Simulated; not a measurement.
# Hg2Cl2, PBE: a self-consistent calculation at fixed positions

Program: an electronic-structure code (development build), plane waves with its own PAW datasets. The cell is strained, with displaced atoms. It was generated, and needn't be a real material.

## Input

Lengths are in Å, energies in eV and positions fractional. Keys for the starting density, mixing and convergence are left out.

```yaml
crystal:
  lattice:
    - [-0.019852, 4.351505, 0.012444]
    - [4.343807, -0.019852, 0.00185]
    - [2.159724, 2.150669, -5.194898]
  atoms:
    - { symbol: Hg, position: [0.082076, 0.096299, 0.805953] }
    - { symbol: Hg, position: [0.901202, 0.896018, 0.205568] }
    - { symbol: Cl, position: [0.312921, 0.353764, 0.30832] }
    - { symbol: Cl, position: [0.64022, 0.658742, 0.675699] }
kpoints:
  mp_grid: { grid: [5, 5, 4], shift: [0.0, 0.0, 0.0] }
magnetization:
  spin_polarized: false
scf:
  occupations: { method: fermi_dirac }
  lower_state_search: "off"
hamiltonian:
  pseudopotentials: { kind: paw }
  xc: pbe
basis:
  ecutwfc: 420
```

## Result

- Free energy: -29785.0264 eV per cell, -7446.2566 eV per atom (its zero depends on the PAW datasets)
- Energy extrapolated to zero smearing: -29785.0264 eV per cell
- Valence electrons: 54
- k-points at the start of the run: 51
- Spin: not polarised

Electrons near each atom are the smooth valence density's integral over a sphere (radii in Å: Hg 1.40, Cl 1.28). The spheres may overlap, only waves up to 11 Å⁻¹ are summed, and the values aren't ionic charges.

| Atom | Electrons |
|---|---|
| Hg 1 | 19.10 |
| Hg 2 | 19.15 |
| Cl 3 | 6.19 |
| Cl 4 | 6.21 |

Long-wave Fourier components of the smooth valence density, as the integral over the cell of the density times exp(-iG·r), in electrons:

| h k l | d, Å | Re | Im |
|---|---|---|---|
| 0 0 1 | 5.202 | 5.96 | -0.62 |
| 1 0 0 | 4.023 | 20.6 | 0.62 |
| 0 1 0 | 4.010 | 18.9 | 0.80 |
| 0 1 1 | 4.007 | 19.5 | -0.34 |
| 1 0 1 | 4.006 | 18.0 | -0.68 |
| 1 -1 0 | 3.088 | 32.7 | 2.08 |
| 1 1 1 | 3.060 | 32.4 | 2.16 |
| 1 0 -1 | 2.720 | 0.47 | 0.09 |
| 0 1 -1 | 2.711 | -0.94 | -0.95 |
| 0 1 2 | 2.709 | -0.82 | 0.70 |
| 1 0 2 | 2.704 | -2.37 | 1.62 |
| 1 -1 -1 | 2.660 | 5.65 | 0.16 |
| 1 -1 1 | 2.651 | 3.86 | -0.51 |
| 1 1 0 | 2.643 | 5.91 | 0.38 |

This state isn't known to be the ground state.
